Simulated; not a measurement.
# Ba2Ge2Pt2, a composed functional: a self-consistent calculation at fixed positions

Program: an electronic-structure code (development build), plane waves with its own PAW datasets. The cell is a known structure type with other elements put in, at an estimated volume. It was generated, and needn't be a real material.

## Input

Lengths are in Å, energies in eV and positions fractional. Keys for the starting density, mixing and convergence are left out.

```yaml
crystal:
  lattice:
    - [4.578362, 0.0, 0.0]
    - [-2.289181, 3.964982, 0.0]
    - [0.0, 0.0, 9.156725]
  atoms:
    - { symbol: Ba, position: [0.0, 0.0, 0.0] }
    - { symbol: Ba, position: [0.0, 0.0, 0.5] }
    - { symbol: Ge, position: [0.3333, 0.6667, 0.75] }
    - { symbol: Ge, position: [0.6666, 0.3333, 0.25] }
    - { symbol: Pt, position: [0.3333, 0.6667, 0.25] }
    - { symbol: Pt, position: [0.6666, 0.3333, 0.75] }
kpoints:
  mp_grid: { grid: [5, 5, 2], shift: [0.0, 0.0, 0.0] }
magnetization:
  spin_polarized: false
scf:
  occupations: { method: fermi_dirac }
  lower_state_search: "off"
hamiltonian:
  pseudopotentials: { kind: paw }
  xc: { exchange: r2scan, correlation: pbe }
basis:
  ecutwfc: 500
```

## Result

- Free energy: -45606.3100 eV per cell, -7601.0517 eV per atom (its zero depends on the PAW datasets)
- Energy extrapolated to zero smearing: -45606.2171 eV per cell
- Valence electrons: 84
- k-points at the start of the run: 18
- Spin: not polarised

Electrons near each atom are the smooth valence density's integral over a sphere (radii in Å: Ba 1.40, Ge 1.40, Pt 1.40). The spheres may overlap, only waves up to 11 Å⁻¹ are summed, and the values aren't ionic charges.

| Atom | Electrons |
|---|---|
| Ba 1 | 7.36 |
| Ba 2 | 7.36 |
| Ge 3 | 12.88 |
| Ge 4 | 12.88 |
| Pt 5 | 16.94 |
| Pt 6 | 16.94 |

Long-wave Fourier components of the smooth valence density, as the integral over the cell of the density times exp(-iG·r), in electrons:

| h k l | d, Å | Re | Im |
|---|---|---|---|
| 0 0 2 | 4.578 | -40.4 | 0.00 |
| 0 1 0 | 3.965 | -14.2 | 0.00 |
| 1 0 0 | 3.965 | -14.2 | -0.01 |
| 1 -1 0 | 3.965 | -14.2 | -0.01 |
| 0 1 1 | 3.639 | 3.56 | 0.00 |
| 0 1 -1 | 3.639 | -3.56 | 0.00 |
| 1 0 1 | 3.639 | -3.56 | 0.00 |
| 1 0 -1 | 3.639 | 3.56 | 0.00 |
| 1 -1 1 | 3.639 | 3.56 | 0.00 |
| 1 -1 -1 | 3.639 | -3.56 | 0.00 |
| 0 1 2 | 2.997 | 27.3 | 0.00 |
| 0 1 -2 | 2.997 | 27.3 | 0.00 |
| 1 0 2 | 2.997 | 27.3 | 0.01 |
| 1 0 -2 | 2.997 | 27.3 | 0.01 |

This state isn't known to be the ground state.
